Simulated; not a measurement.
# H2F2, PBEsol: a self-consistent calculation at fixed positions

Program: an electronic-structure code (development build), plane waves with its own PAW datasets. The cell is a known structure type with other elements put in, at an estimated volume. It was generated, and needn't be a real material.

## Input

Lengths are in Å, energies in eV and positions fractional. Keys for the starting density, mixing and convergence are left out.

```yaml
crystal:
  lattice:
    - [2.23391, 0.0, 0.0]
    - [0.0, 2.896877, 0.0]
    - [0.0, 0.0, 4.943427]
  atoms:
    - { symbol: H, position: [0.0, 0.5, 0.449] }
    - { symbol: H, position: [0.5, 0.0, 0.551] }
    - { symbol: F, position: [0.0, 0.0, 0.223] }
    - { symbol: F, position: [0.5, 0.5, 0.777] }
kpoints:
  mp_grid: { grid: [8, 6, 4], shift: [0.0, 0.5, 0.5] }
magnetization:
  spin_polarized: false
scf:
  occupations: { method: gaussian, width: 0.0177 }
  lower_state_search: "off"
hamiltonian:
  pseudopotentials: { kind: paw }
  xc: pbesol
basis:
  ecutwfc: 420
```

## Result

- Free energy: -1626.0838 eV per cell, -406.5209 eV per atom (its zero depends on the PAW datasets)
- Energy extrapolated to zero smearing: -1626.0838 eV per cell
- Valence electrons: 16
- k-points at the start of the run: 30
- Spin: not polarised

Electrons near each atom are the smooth valence density's integral over a sphere (radii in Å: H 0.66, F 0.96). The spheres may overlap, only waves up to 11 Å⁻¹ are summed, and the values aren't ionic charges.

| Atom | Electrons |
|---|---|
| H 1 | 0.32 |
| H 2 | 0.32 |
| F 3 | 6.47 |
| F 4 | 6.47 |

Long-wave Fourier components of the smooth valence density, as its integral over the cell times exp(-iG·r), in electrons:

| h k l | d, Å | Re | Im |
|---|---|---|---|
| 0 0 1 | 4.943 | 0.91 | 0.00 |
| 0 1 1 | 2.499 | 0.00 | -9.25 |
| 0 1 -1 | 2.499 | 0.00 | 9.25 |
| 0 0 2 | 2.472 | -8.50 | 0.00 |
| 1 0 1 | 2.036 | 0.00 | -7.94 |
| 1 0 -1 | 2.036 | 0.00 | 7.94 |
| 0 1 2 | 1.880 | 0.00 | -2.56 |
| 0 1 -2 | 1.880 | 0.00 | 2.56 |
| 1 1 0 | 1.769 | 6.32 | 0.00 |
| 1 -1 0 | 1.769 | 6.32 | 0.00 |
| 1 1 1 | 1.666 | 1.29 | 0.00 |
| 1 1 -1 | 1.666 | 1.29 | 0.00 |
| 1 -1 1 | 1.666 | 1.29 | 0.00 |
| 1 -1 -1 | 1.666 | 1.29 | 0.00 |

This state isn't known to be the ground state.
